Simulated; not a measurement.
# N2Nb2Cr2, HSE06: a self-consistent calculation at fixed positions

Program: an electronic-structure code (development build), plane waves with its own PAW datasets. The cell is strained, with displaced atoms. It was generated, and needn't be a real material.

## Input

Lengths are in Å, energies in eV and positions fractional. Keys for the starting density, mixing and convergence are left out.

```yaml
crystal:
  lattice:
    - [2.996837, 4.4e-05, -5.4e-05]
    - [4.4e-05, 2.996888, 1.2e-05]
    - [-0.000131, 2.9e-05, 7.293361]
  atoms:
    - { symbol: "N", position: [0.01064, 0.49914, 0.344913] }
    - { symbol: "N", position: [0.52652, 0.961181, 0.657785] }
    - { symbol: Nb, position: [0.935714, 0.506021, 0.676569], spin: 1.0 }
    - { symbol: Nb, position: [0.549638, 0.042363, 0.323451], spin: 1.0 }
    - { symbol: Cr, position: [0.962004, 0.473117, 0.101971], spin: 3.0 }
    - { symbol: Cr, position: [0.498167, 0.995157, 0.931813], spin: 3.0 }
kpoints:
  mp_grid: { grid: [6, 6, 3], shift: [0, 0, 0] }
magnetization:
  spin_polarized: true
scf:
  occupations: { method: fermi_dirac }
hamiltonian:
  pseudopotentials: { kind: paw }
  xc: hse06
basis:
  ecutwfc: 420
```

## Result

- Free energy: -16631.4979 eV per cell, -2771.9163 eV per atom (its zero depends on the PAW datasets)
- Energy extrapolated to zero smearing: -16631.4733 eV per cell
- Valence electrons: 64
- k-points at the start of the run: 56
- Spin: collinear
- Total spin moment of the cell: about 0.5 μB

Electrons near each atom are the smooth valence density's integral over a sphere (radii in Å: N 1.02, Nb 1.40, Cr 1.40). The spheres may overlap, only waves up to 11 Å⁻¹ are summed, and the values aren't ionic charges. The spin moments are the program's own, from other spheres that don't overlap.

| Atom | Electrons | Spin moment, μB |
|---|---|---|
| N 1 | 5.35 | -0.02 |
| N 2 | 5.30 | 0.00 |
| Nb 3 | 12.04 | -0.20 |
| Nb 4 | 12.07 | 0.26 |
| Cr 5 | 14.56 | -1.39 |
| Cr 6 | 13.96 | 1.96 |

Long-wave Fourier components of the smooth valence density, as the integral over the cell of the density times exp(-iG·r), in electrons:

| h k l | d, Å | Re | Im |
|---|---|---|---|
| 0 0 1 | 7.293 | 6.88 | -2.35 |
| 0 0 2 | 3.647 | -2.96 | -2.10 |
| 0 1 0 | 2.997 | -0.20 | -2.05 |
| 1 0 0 | 2.997 | -0.46 | 7.32 |
| 0 1 1 | 2.772 | -2.18 | 2.46 |
| 1 0 -1 | 2.772 | -1.32 | 3.25 |
| 0 1 -1 | 2.772 | 4.63 | -4.02 |
| 1 0 1 | 2.772 | -0.91 | -4.20 |
| 0 0 3 | 2.431 | 15.0 | 0.03 |
| 1 0 -2 | 2.315 | -5.45 | 13.4 |
| 0 1 2 | 2.315 | 3.26 | 15.8 |
| 0 1 -2 | 2.315 | 2.53 | -15.4 |
| 1 0 2 | 2.315 | 0.01 | -16.9 |
| 1 1 0 | 2.119 | -25.2 | -2.31 |

This state isn't known to be the ground state. A hybrid can settle in a wrong state on a partly filled d or f shell, so these values are doubtful.
